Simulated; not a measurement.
# Pb2Ti2O6, r2SCAN: a self-consistent calculation at fixed positions

Program: an electronic-structure code (development build), plane waves with its own PAW datasets. The cell matches entry 2107524 of the Crystallography Open Database, at 1.044 times its volume per atom.

## Input

Lengths are in Å, energies in eV and positions fractional. Keys for the starting density, mixing and convergence are left out.

```yaml
crystal:
  lattice:
    - [7.95674916, 0.0, 0.0]
    - [0.0, 3.97837458, 0.0]
    - [0.0, 0.0, 4.16242425]
  atoms:
    - { symbol: Pb, position: [0.0, 0.0, 0.0] }
    - { symbol: Pb, position: [0.5, 0.0, 0.0] }
    - { symbol: Ti, position: [0.25, 0.5, 0.5325] }
    - { symbol: Ti, position: [0.75, 0.5, 0.5325] }
    - { symbol: O, position: [0.25, 0.5, 0.096] }
    - { symbol: O, position: [0.75, 0.5, 0.096] }
    - { symbol: O, position: [0.25, 0.0, 0.596] }
    - { symbol: O, position: [0.75, 0.0, 0.596] }
    - { symbol: O, position: [0.0, 0.5, 0.596] }
    - { symbol: O, position: [0.5, 0.5, 0.596] }
kpoints:
  mp_grid: { grid: [3, 5, 4], shift: [0.5, 0.0, 0.0] }
magnetization:
  spin_polarized: true
scf:
  occupations: { method: fermi_dirac }
hamiltonian:
  pseudopotentials: { kind: paw }
  xc: r2scan
basis:
  ecutwfc: 500
```

## Result

- Free energy: -32271.5653 eV per cell, -3227.1565 eV per atom (its zero depends on the PAW datasets)
- Energy extrapolated to zero smearing: -32271.5653 eV per cell
- Valence electrons: 88
- k-points at the start of the run: 18
- Spin: collinear, with every site's spin moment under 0.01 μB

Electrons near each atom are the smooth valence density's integral over a sphere (radii in Å: Pb 1.40, Ti 1.40, O 0.95). The spheres may overlap, only waves up to 11 Å⁻¹ are summed, and the values aren't ionic charges.

| Atom | Electrons |
|---|---|
| Pb 1 | 11.76 |
| Pb 2 | 11.76 |
| Ti 3 | 11.70 |
| Ti 4 | 11.70 |
| O 5 | 5.70 |
| O 6 | 5.70 |
| O 7 | 5.71 |
| O 8 | 5.71 |
| O 9 | 5.71 |
| O 10 | 5.71 |

Long-wave Fourier components of the smooth valence density, as its integral over the cell times exp(-iG·r), in electrons:

| h k l | d, Å | Re | Im |
|---|---|---|---|
| 0 0 1 | 4.162 | -6.54 | 9.38 |
| 0 1 0 | 3.978 | -8.66 | 0.00 |
| 2 0 0 | 3.978 | -8.66 | 0.00 |
| 0 1 1 | 2.876 | 20.5 | 2.20 |
| 0 1 -1 | 2.876 | 20.5 | -2.20 |
| 2 0 1 | 2.876 | 20.5 | 2.20 |
| 2 0 -1 | 2.876 | 20.5 | -2.20 |
| 2 1 0 | 2.813 | 18.7 | 0.00 |
| 2 -1 0 | 2.813 | 18.7 | 0.00 |
| 2 1 1 | 2.331 | 18.0 | -10.3 |
| 2 1 -1 | 2.331 | 18.0 | 10.3 |
| 2 -1 1 | 2.331 | 18.0 | -10.3 |
| 2 -1 -1 | 2.331 | 18.0 | 10.3 |
| 0 0 2 | 2.081 | 25.2 | -22.0 |

This state isn't known to be the ground state.
